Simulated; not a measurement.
# Sn2Na5, a composed functional: a self-consistent calculation at fixed positions

Program: an electronic-structure code (development build), plane waves with its own PAW datasets. The cell is a slab in vacuum. It was generated, and needn't be a real material.

## Input

Lengths are in Å, energies in eV and positions fractional. Keys for the starting density, mixing and convergence are left out.

```yaml
crystal:
  lattice:
    - [8.272388, 0.0, 0.0]
    - [-1.825765, -5.183406, 0.0]
    - [0.0, 0.0, 16.201093]
  atoms:
    - { symbol: Sn, position: [0.098735, 0.354593, 0.228879] }
    - { symbol: Sn, position: [0.680115, 0.291181, 0.18309] }
    - { symbol: Na, position: [0.462091, 0.526429, 0.046905] }
    - { symbol: Na, position: [0.540264, 0.602837, 0.258571] }
    - { symbol: Na, position: [0.268888, 0.051684, 0.125376] }
    - { symbol: Na, position: [0.032879, 0.366257, 0.020832] }
    - { symbol: Na, position: [0.862692, 0.703009, 0.097493] }
kpoints:
  mp_grid: { grid: [3, 4, 1], shift: [0.0, 0.0, 0.0] }
magnetization:
  spin_polarized: false
scf:
  occupations: { method: fermi_dirac, width: 0.0132 }
  lower_state_search: "off"
hamiltonian:
  pseudopotentials: { kind: paw }
  xc: { exchange: { slater: 0.65, pbe: 0.35 }, correlation: pbe }
basis:
  ecutwfc: 420
```

## Result

- Free energy: -19112.7563 eV per cell, -2730.3938 eV per atom (its zero depends on the PAW datasets)
- Energy extrapolated to zero smearing: -19112.7542 eV per cell
- Valence electrons: 73
- k-points at the start of the run: 7
- Spin: not polarised

Electrons near each atom are the smooth valence density's integral over a sphere (radii in Å: Sn 1.40, Na 1.40). The spheres may overlap, only waves up to 11 Å⁻¹ are summed, and the values aren't ionic charges.

| Atom | Electrons |
|---|---|
| Sn 1 | 12.03 |
| Sn 2 | 12.17 |
| Na 3 | 8.22 |
| Na 4 | 8.28 |
| Na 5 | 8.29 |
| Na 6 | 8.22 |
| Na 7 | 8.35 |

Long-wave Fourier components of the smooth valence density, as the integral over the cell of the density times exp(-iG·r), in electrons:

| h k l | d, Å | Re | Im |
|---|---|---|---|
| 0 0 1 | 16.201 | 37.6 | -50.2 |
| 0 0 2 | 8.101 | -11.5 | -35.6 |
| 1 0 0 | 7.803 | 1.34 | 0.62 |
| 1 0 1 | 7.030 | 5.74 | 0.97 |
| 1 0 -1 | 7.030 | 1.28 | -2.20 |
| 1 0 2 | 5.620 | 6.87 | -4.76 |
| 1 0 -2 | 5.620 | 2.35 | -2.36 |
| 0 0 3 | 5.400 | -9.89 | -0.58 |
| 1 -1 0 | 5.184 | 7.01 | 2.40 |
| 0 1 0 | 5.183 | -23.8 | -15.0 |
| 1 -1 1 | 4.937 | 3.56 | -6.70 |
| 1 -1 -1 | 4.937 | 3.57 | 1.15 |
| 0 1 1 | 4.937 | -22.7 | 8.43 |
| 0 1 -1 | 4.937 | 1.06 | -20.6 |

This state isn't known to be the ground state.
